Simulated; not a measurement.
# Se4Ce2Rb2, PBE +U: a self-consistent calculation at fixed positions

Program: an electronic-structure code (development build), plane waves with its own PAW datasets. The cell matches entry 4318770 of the Crystallography Open Database, at 0.971 times its volume per atom.

## Input

Lengths are in Å, energies in eV and positions fractional. Keys for the starting density, mixing and convergence are left out.

```yaml
crystal:
  lattice:
    - [0.0, 2.50860771, 15.61879163]
    - [4.34505116, 0.0, 0.0]
    - [0.0, -2.50861761, 7.80939581]
  atoms:
    - { symbol: Se, position: [0.2345, 0.0, 0.2345], spin: 0.0 }
    - { symbol: Se, position: [0.7345, 0.5, 0.2345], spin: 0.0 }
    - { symbol: Se, position: [0.2655, 0.5, 0.7655], spin: 0.0 }
    - { symbol: Se, position: [0.7655, 0.0, 0.7655], spin: 0.0 }
    - { symbol: Ce, position: [0.0, 0.5, 0.5], spin: 1.0 }
    - { symbol: Ce, position: [0.5, 0.0, 0.5], spin: 1.0 }
    - { symbol: Rb, position: [0.0, 0.0, 0.0], spin: 0.0 }
    - { symbol: Rb, position: [0.5, 0.5, 0.0], spin: 0.0 }
kpoints:
  mp_grid: { grid: [3, 4, 5], shift: [0.0, 0.0, 0.0] }
magnetization:
  spin_polarized: true
scf:
  occupations: { method: fermi_dirac }
  lower_state_search: full
hamiltonian:
  pseudopotentials: { kind: paw }
  xc: pbe
  hubbard:
    projectors: all-electron-ortho-atomic
    sites: [{ species: Ce, l: f, u_eff: 4.36 }]
basis:
  ecutwfc: 420
```

## Result

- Free energy: -41574.7405 eV per cell, -5196.8426 eV per atom (its zero depends on the PAW datasets)
- Energy extrapolated to zero smearing: -41574.7404 eV per cell
- Valence electrons: 106
- k-points at the start of the run: 31 (the crystal's symmetry wasn't imposed)
- Spin: collinear
- Total spin moment of the cell: about 0.0 μB

Electrons near each atom are the smooth valence density's integral over a sphere (radii in Å: Se 1.40, Ce 1.40, Rb 1.40). The spheres may overlap, only waves up to 11 Å⁻¹ are summed, and the values aren't ionic charges. The spin moments are the program's own, from other spheres that don't overlap.

| Atom | Electrons | Spin moment, μB |
|---|---|---|
| Se 1 | 15.12 | 0.00 |
| Se 2 | 15.12 | 0.00 |
| Se 3 | 15.12 | 0.00 |
| Se 4 | 15.12 | 0.00 |
| Ce 5 | 9.23 | -0.99 |
| Ce 6 | 9.23 | 0.99 |
| Rb 7 | 7.46 | 0.00 |
| Rb 8 | 7.46 | 0.00 |

Long-wave Fourier components of the smooth valence density, as its integral over the cell times exp(-iG·r), in electrons:

| h k l | d, Å | Re | Im |
|---|---|---|---|
| 2 0 1 | 7.809 | -22.1 | 0.00 |
| 4 0 2 | 3.905 | -18.4 | 0.00 |
| 1 1 0 | 3.715 | 3.14 | 0.00 |
| 1 -1 0 | 3.715 | 3.14 | 0.00 |
| 0 0 1 | 3.715 | 3.14 | 0.00 |
| 1 1 1 | 3.583 | -25.8 | 0.00 |
| 1 -1 1 | 3.583 | -25.8 | 0.00 |
| 2 0 0 | 3.583 | -25.8 | 0.00 |
| 3 1 1 | 3.166 | 60.9 | 0.00 |
| 3 -1 1 | 3.166 | 60.9 | 0.00 |
| 2 0 2 | 3.166 | 60.9 | 0.00 |
| 3 1 2 | 2.934 | 19.4 | 0.00 |
| 3 -1 2 | 2.934 | 19.4 | 0.00 |
| 4 0 1 | 2.934 | 19.4 | 0.00 |

This state isn't known to be the ground state. An open f shell has many self-consistent states, and a run often ends in a higher one.
